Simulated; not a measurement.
# SbTaAg, PBE: a self-consistent calculation at fixed positions

Program: an electronic-structure code (development build), plane waves with its own PAW datasets. The cell is a known structure type with other elements put in, then strained and with its atoms displaced. It was generated, and needn't be a real material.

## Input

Lengths are in Å, energies in eV and positions fractional. Keys for the starting density, mixing and convergence are left out.

```yaml
crystal:
  lattice:
    - [0.015737, 3.026368, 2.982953]
    - [2.971485, 0.006808, 2.991882]
    - [3.000879, 3.064691, -0.022586]
  atoms:
    - { symbol: Sb, position: [0.991982, 0.008999, 0.992939] }
    - { symbol: Ta, position: [0.490841, 0.501282, 0.492099] }
    - { symbol: Ag, position: [0.235315, 0.253325, 0.251805] }
kpoints:
  mp_grid: { grid: [5, 5, 5], shift: [0.5, 0.0, 0.5] }
magnetization:
  spin_polarized: false
scf:
  occupations: { method: fermi_dirac }
  lower_state_search: "off"
hamiltonian:
  pseudopotentials: { kind: paw }
  xc: pbe
basis:
  ecutwfc: 420
```

## Result

- Free energy: -24003.2317 eV per cell, -8001.0772 eV per atom (its zero depends on the PAW datasets)
- Energy extrapolated to zero smearing: -24003.1737 eV per cell
- Valence electrons: 47
- k-points at the start of the run: 63
- Spin: not polarised

Electrons near each atom are the smooth valence density's integral over a sphere (radii in Å: Sb 1.40, Ta 1.40, Ag 1.40). The spheres may overlap, only waves up to 11 Å⁻¹ are summed, and the values aren't ionic charges.

| Atom | Electrons |
|---|---|
| Sb 1 | 13.49 |
| Ta 2 | 11.39 |
| Ag 3 | 18.89 |

Long-wave Fourier components of the smooth valence density, as its integral over the cell times exp(-iG·r), in electrons:

| h k l | d, Å | Re | Im |
|---|---|---|---|
| 0 0 1 | 3.506 | 2.06 | -13.8 |
| 1 1 1 | 3.471 | 1.43 | 13.4 |
| 0 1 0 | 3.460 | 1.93 | -14.3 |
| 1 0 0 | 3.447 | 3.50 | -13.6 |
| 1 0 1 | 3.042 | 2.89 | 0.54 |
| 1 1 0 | 2.999 | 2.87 | -0.63 |
| 0 1 1 | 2.978 | 2.80 | 0.58 |
| 0 1 -1 | 2.147 | 19.4 | -0.95 |
| 1 1 2 | 2.144 | 19.3 | 1.55 |
| 2 1 1 | 2.124 | 19.0 | 2.53 |
| 1 0 -1 | 2.118 | 19.0 | 1.00 |
| 1 -1 0 | 2.112 | 18.9 | 1.93 |
| 1 2 1 | 2.108 | 18.9 | 0.58 |
| 1 0 2 | 1.842 | 1.85 | 7.53 |

This state isn't known to be the ground state.
